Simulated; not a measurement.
# Ag2Fe2S4, r2SCAN: a self-consistent calculation at fixed positions

Program: an electronic-structure code (development build), plane waves with its own PAW datasets. The cell matches entry 9004979 of the Crystallography Open Database, at 1.027 times its volume per atom.

## Input

Lengths are in Å, energies in eV and positions fractional. Keys for the starting density, mixing and convergence are left out.

```yaml
crystal:
  lattice:
    - [0.0, 5.485523, 0.0]
    - [5.485523, 0.0, 0.0]
    - [2.742762, 2.742762, -5.472256]
  atoms:
    - { symbol: Ag, position: [0.0, 0.0, 0.0] }
    - { symbol: Ag, position: [0.75, 0.25, 0.5] }
    - { symbol: Fe, position: [0.5, 0.5, 0.0] }
    - { symbol: Fe, position: [0.25, 0.75, 0.5] }
    - { symbol: S, position: [0.375, 0.4107, 0.75] }
    - { symbol: S, position: [0.5893, 0.125, 0.25] }
    - { symbol: S, position: [0.875, 0.8393, 0.75] }
    - { symbol: S, position: [0.1607, 0.625, 0.25] }
kpoints:
  mp_grid: { grid: [4, 4, 4], shift: [0.0, 0.0, 0.5] }
magnetization:
  spin_polarized: false
scf:
  occupations: { method: cold, width: 0.1483 }
  lower_state_search: "off"
hamiltonian:
  pseudopotentials: { kind: paw }
  xc: r2scan
basis:
  ecutwfc: 500
```

## Result

- Free energy: -27802.8948 eV per cell, -3475.3618 eV per atom (its zero depends on the PAW datasets)
- Energy extrapolated to zero smearing: -27802.8835 eV per cell
- Valence electrons: 94
- k-points at the start of the run: 11
- Spin: not polarised

Electrons near each atom are the smooth valence density's integral over a sphere (radii in Å: Ag 1.40, Fe 1.40, S 1.32). The spheres may overlap, only waves up to 11 Å⁻¹ are summed, and the values aren't ionic charges.

| Atom | Electrons |
|---|---|
| Ag 1 | 18.11 |
| Ag 2 | 18.11 |
| Fe 3 | 15.77 |
| Fe 4 | 15.77 |
| S 5 | 5.42 |
| S 6 | 5.42 |
| S 7 | 5.42 |
| S 8 | 5.42 |

Long-wave Fourier components of the smooth valence density, as its integral over the cell times exp(-iG·r), in electrons:

| h k l | d, Å | Re | Im |
|---|---|---|---|
| 0 1 0 | 4.904 | 0.83 | -0.83 |
| 0 1 1 | 4.904 | 0.83 | 0.83 |
| 1 0 0 | 4.904 | 0.83 | 0.83 |
| 1 0 1 | 4.904 | 0.83 | -0.83 |
| 1 1 0 | 3.164 | 49.6 | 11.0 |
| 1 -1 -1 | 3.164 | 49.6 | -11.0 |
| 1 1 2 | 3.164 | 49.6 | -11.0 |
| 1 -1 1 | 3.164 | 49.6 | 11.0 |
| 0 1 2 | 3.038 | 2.15 | -2.15 |
| 0 1 -1 | 3.038 | 2.15 | 2.15 |
| 1 0 -1 | 3.038 | 2.15 | -2.15 |
| 1 0 2 | 3.038 | 2.15 | 2.15 |
| 0 2 1 | 2.743 | 37.0 | 0.00 |
| 2 0 1 | 2.743 | 37.0 | 0.00 |

This state isn't known to be the ground state.
